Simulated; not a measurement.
# K4Ag2Se8Nb2, r2SCAN: a self-consistent calculation at fixed positions

Program: an electronic-structure code (development build), plane waves with its own PAW datasets. The cell is a slab in vacuum. It was generated, and needn't be a real material.

## Input

Lengths are in Å, energies in eV and positions fractional. Keys for the starting density, mixing and convergence are left out.

```yaml
crystal:
  lattice:
    - [7.380285, 0.0, 0.0]
    - [2.366825, 5.509684, 0.0]
    - [0.0, 0.0, 27.36097856]
  atoms:
    - { symbol: K, position: [0.738811, 0.395909, 0.627486] }
    - { symbol: K, position: [0.757608, 0.386822, 0.31813515] }
    - { symbol: K, position: [0.2239, 0.884202, 0.53026584] }
    - { symbol: K, position: [0.241097, 0.409584, 0.41795582] }
    - { symbol: Ag, position: [0.743577, 0.891717, 0.4749888] }
    - { symbol: Ag, position: [0.227127, 0.359283, 0.686006] }
    - { symbol: Se, position: [0.050316, 0.749128, 0.63581135] }
    - { symbol: Se, position: [0.446833, 0.006781, 0.63835211] }
    - { symbol: Se, position: [0.447499, 0.096063, 0.3106614] }
    - { symbol: Se, position: [0.022611, 0.732865, 0.31164044] }
    - { symbol: Se, position: [0.927303, 0.504764, 0.52625829] }
    - { symbol: Se, position: [0.549219, 0.275857, 0.52419211] }
    - { symbol: Se, position: [0.53006, 0.718983, 0.42376502] }
    - { symbol: Se, position: [0.941164, 0.089498, 0.42280356] }
    - { symbol: Nb, position: [0.739644, 0.38796, 0.47462496] }
    - { symbol: Nb, position: [0.238312, 0.879019, 0.6893386] }
kpoints:
  mp_grid: { grid: [3, 3, 1], shift: [0.0, 0.5, 0.0] }
magnetization:
  spin_polarized: false
scf:
  occupations: { method: gaussian, width: 0.0305 }
  lower_state_search: "off"
hamiltonian:
  pseudopotentials: { kind: paw }
  xc: r2scan
efield:
  axis: 3
  dipole_correction: true
  amplitude: 0.077
basis:
  ecutwfc: 500
```

## Result

- Free energy: -74336.1001 eV per cell, -4646.0063 eV per atom (its zero depends on the PAW datasets)
- Energy extrapolated to zero smearing: -74336.0931 eV per cell
- Valence electrons: 228
- k-points at the start of the run: 5
- Spin: not polarised

Electrons near each atom are the smooth valence density's integral over a sphere (radii in Å: K 1.40, Ag 1.40, Se 1.40, Nb 1.40). The spheres may overlap, only waves up to 11 Å⁻¹ are summed, and the values aren't ionic charges.

| Atom | Electrons |
|---|---|
| K 1 | 7.81 |
| K 2 | 7.79 |
| K 3 | 7.79 |
| K 4 | 7.80 |
| Ag 5 | 18.19 |
| Ag 6 | 18.11 |
| Se 7 | 15.14 |
| Se 8 | 15.12 |
| Se 9 | 14.60 |
| Se 10 | 14.61 |
| Se 11 | 15.29 |
| Se 12 | 15.34 |
| Se 13 | 15.12 |
| Se 14 | 15.21 |
| Nb 15 | 11.87 |
| Nb 16 | 11.25 |

Long-wave Fourier components of the smooth valence density, as its integral over the cell times exp(-iG·r), in electrons:

| h k l | d, Å | Re | Im |
|---|---|---|---|
| 0 0 1 | 27.361 | -162 | 4.70 |
| 0 0 2 | 13.681 | 34.5 | -3.47 |
| 0 0 3 | 9.120 | 30.8 | -8.66 |
| 0 0 4 | 6.840 | 2.30 | 29.3 |
| 1 0 0 | 6.781 | 2.55 | 3.03 |
| 1 0 1 | 6.582 | 31.9 | -18.6 |
| 1 0 -1 | 6.582 | -32.4 | -23.1 |
| 1 0 2 | 6.076 | -34.1 | 48.8 |
| 1 0 -2 | 6.076 | 26.5 | 53.3 |
| 0 1 0 | 5.510 | 7.01 | 2.11 |
| 0 0 5 | 5.472 | -57.5 | -44.2 |
| 1 1 0 | 5.459 | -14.7 | 14.3 |
| 1 0 3 | 5.442 | 7.14 | -53.4 |
| 1 0 -3 | 5.442 | 2.30 | -55.1 |

This state isn't known to be the ground state.
